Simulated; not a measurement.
# Zn2Mn4O8Bi, a composed functional: a self-consistent calculation at fixed positions

Program: an electronic-structure code (development build), plane waves with its own PAW datasets. The cell is a crystal's, with a point defect. It was generated, and needn't be a real material.

## Input

Lengths are in Å, energies in eV and positions fractional. Keys for the starting density, mixing and convergence are left out.

```yaml
crystal:
  lattice:
    - [-0.007597, 6.194979, 0.013989]
    - [6.215403, -0.007597, 0.010861]
    - [3.095138, 3.082402, -4.985771]
  atoms:
    - { symbol: Zn, position: [0.002246, 0.001688, 0.999706] }
    - { symbol: Zn, position: [0.743028, 0.249261, 0.505624] }
    - { symbol: Mn, position: [0.86583, 0.622616, 0.759006] }
    - { symbol: Mn, position: [0.378337, 0.626239, 0.247292] }
    - { symbol: Mn, position: [0.37935, 0.626681, 0.753199] }
    - { symbol: Mn, position: [0.372397, 0.126589, 0.252967] }
    - { symbol: O, position: [0.612109, 0.382106, 0.228922] }
    - { symbol: O, position: [0.134798, 0.408831, 0.720499] }
    - { symbol: O, position: [0.162627, 0.387324, 0.229784] }
    - { symbol: O, position: [0.12764, 0.861899, 0.735066] }
    - { symbol: O, position: [0.1346, 0.86207, 0.275748] }
    - { symbol: O, position: [0.613419, 0.385375, 0.779208] }
    - { symbol: O, position: [0.588404, 0.858491, 0.272977] }
    - { symbol: O, position: [0.613185, 0.851287, 0.765881] }
    - { symbol: Bi, position: [0.35366, 0.214507, 0.564703] }
kpoints:
  mp_grid: { grid: [4, 4, 4], shift: [0.5, 0.0, 0.0] }
magnetization:
  spin_polarized: false
scf:
  occupations: { method: methfessel_paxton, width: 0.0516 }
  lower_state_search: "off"
hamiltonian:
  pseudopotentials: { kind: paw }
  xc:
    exchange: { pbe: { weight: 1.0, kappa: 0.632, mu: 0.1653 } }
    correlation: lda
basis:
  ecutwfc: 420
```

## Result

- Free energy: -39213.8633 eV per cell, -2614.2576 eV per atom (its zero depends on the PAW datasets)
- Energy extrapolated to zero smearing: -39213.8618 eV per cell
- Valence electrons: 147
- k-points at the start of the run: 32
- Spin: not polarised

Electrons near each atom are the smooth valence density's integral over a sphere (radii in Å: Zn 1.40, Mn 1.40, O 0.95, Bi 1.40). The spheres may overlap, only waves up to 11 Å⁻¹ are summed, and the values aren't ionic charges.

| Atom | Electrons |
|---|---|
| Zn 1 | 11.32 |
| Zn 2 | 11.44 |
| Mn 3 | 14.31 |
| Mn 4 | 14.68 |
| Mn 5 | 14.30 |
| Mn 6 | 14.72 |
| O 7 | 5.92 |
| O 8 | 5.69 |
| O 9 | 5.57 |
| O 10 | 5.70 |
| O 11 | 5.55 |
| O 12 | 5.57 |
| O 13 | 5.55 |
| O 14 | 5.57 |
| Bi 15 | 14.19 |

Long-wave Fourier components of the smooth valence density, as its integral over the cell times exp(-iG·r), in electrons:

| h k l | d, Å | Re | Im |
|---|---|---|---|
| 0 1 0 | 5.287 | -8.51 | -0.38 |
| 1 0 0 | 5.276 | -19.7 | -20.0 |
| 0 1 1 | 5.270 | -9.48 | 1.51 |
| 1 0 1 | 5.255 | -1.96 | 16.9 |
| 0 0 1 | 4.998 | -9.78 | 4.80 |
| 1 -1 0 | 4.393 | 7.97 | -8.66 |
| 1 1 1 | 4.382 | 8.48 | -8.44 |
| 1 1 0 | 3.304 | 10.3 | 3.06 |
| 1 -1 -1 | 3.301 | 10.4 | 3.86 |
| 1 -1 1 | 3.299 | 15.8 | 7.51 |
| 1 1 2 | 3.286 | 15.6 | 8.78 |
| 0 2 1 | 3.108 | 25.8 | 0.42 |
| 2 0 1 | 3.098 | 16.8 | -7.12 |
| 0 1 -1 | 2.941 | 16.2 | 28.3 |

This state isn't known to be the ground state.
